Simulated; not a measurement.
# Tb3Ge4Cu4, PBEsol +U: a self-consistent calculation at fixed positions

Program: an electronic-structure code (development build), plane waves with its own PAW datasets. The cell is a slab in vacuum. It was generated, and needn't be a real material.

## Input

Lengths are in Å, energies in eV and positions fractional. Keys for the starting density, mixing and convergence are left out.

```yaml
crystal:
  lattice:
    - [4.216629, 0.0, 0.0]
    - [0.120572, 6.665753, 0.0]
    - [0.0, 0.0, 16.420904]
  atoms:
    - { symbol: Tb, position: [0.027711, 0.054562, 0.055837], spin: 6.0 }
    - { symbol: Tb, position: [0.567867, 0.522249, 0.242611], spin: -6.0 }
    - { symbol: Tb, position: [0.553358, 0.048948, 0.375237], spin: 6.0 }
    - { symbol: Ge, position: [0.07586, 0.571498, 0.130942] }
    - { symbol: Ge, position: [0.525004, 0.066415, 0.194085] }
    - { symbol: Cu, position: [0.075063, 0.860536, 0.219584], spin: -1.0 }
    - { symbol: Cu, position: [0.566982, 0.783426, 0.087011], spin: 1.0 }
    - { symbol: Cu, position: [0.045221, 0.243754, 0.236915], spin: -1.0 }
    - { symbol: Cu, position: [0.527425, 0.366734, 0.094721], spin: 1.0 }
    - { symbol: Ge, position: [0.034891, 0.374597, 0.373666] }
    - { symbol: Ge, position: [0.045823, 0.747684, 0.361516] }
kpoints:
  mp_grid: { grid: [4, 3, 1], shift: [0.0, 0.5, 0.0] }
magnetization:
  spin_polarized: true
scf:
  occupations: { method: gaussian, width: 0.0274 }
hamiltonian:
  pseudopotentials: { kind: paw }
  xc: pbesol
  hubbard:
    projectors: all-electron-ortho-atomic
    sites:
      - { species: Cu, l: d, u_eff: 6.54 }
      - { species: Tb, l: f, u_eff: 5.75 }
basis:
  ecutwfc: 420
```

## Result

- Free energy: -72876.8953 eV per cell, -6625.1723 eV per atom (its zero depends on the PAW datasets)
- Energy extrapolated to zero smearing: -72876.8946 eV per cell
- Valence electrons: 189
- k-points at the start of the run: 7
- Spin: collinear
- Total spin moment of the cell: about 6.5 μB

Electrons near each atom are the smooth valence density's integral over a sphere (radii in Å: Tb 1.40, Ge 1.40, Cu 1.40). The spheres may overlap, only waves up to 11 Å⁻¹ are summed, and the values aren't ionic charges. The spin moments are the program's own, from other spheres that don't overlap.

| Atom | Electrons | Spin moment, μB |
|---|---|---|
| Tb 1 | 16.63 | 6.10 |
| Tb 2 | 16.85 | -6.03 |
| Tb 3 | 16.61 | 6.09 |
| Ge 4 | 13.08 | -0.01 |
| Ge 5 | 13.13 | -0.01 |
| Cu 6 | 18.82 | 0.00 |
| Cu 7 | 18.57 | 0.02 |
| Cu 8 | 18.82 | 0.00 |
| Cu 9 | 18.61 | 0.00 |
| Ge 10 | 12.96 | 0.00 |
| Ge 11 | 12.97 | 0.00 |

Long-wave Fourier components of the smooth valence density, as its integral over the cell times exp(-iG·r), in electrons:

| h k l | d, Å | Re | Im |
|---|---|---|---|
| 0 0 1 | 16.421 | 37.4 | -139 |
| 0 0 2 | 8.210 | -37.4 | -34.0 |
| 0 1 0 | 6.666 | 9.59 | -4.01 |
| 0 1 1 | 6.176 | -2.51 | 0.42 |
| 0 1 -1 | 6.176 | 4.08 | 6.89 |
| 0 0 3 | 5.474 | -2.59 | -28.6 |
| 0 1 2 | 5.175 | 10.6 | 8.10 |
| 0 1 -2 | 5.175 | -0.20 | -1.79 |
| 0 1 3 | 4.230 | 13.2 | -4.22 |
| 0 1 -3 | 4.230 | 1.60 | -1.48 |
| 1 0 0 | 4.216 | 7.72 | -3.62 |
| 0 0 4 | 4.105 | -23.2 | -10.8 |
| 1 0 1 | 4.083 | -17.3 | -6.95 |
| 1 0 -1 | 4.083 | -7.45 | 10.8 |

This state isn't known to be the ground state. An open f shell has many self-consistent states, and a run often ends in a higher one.
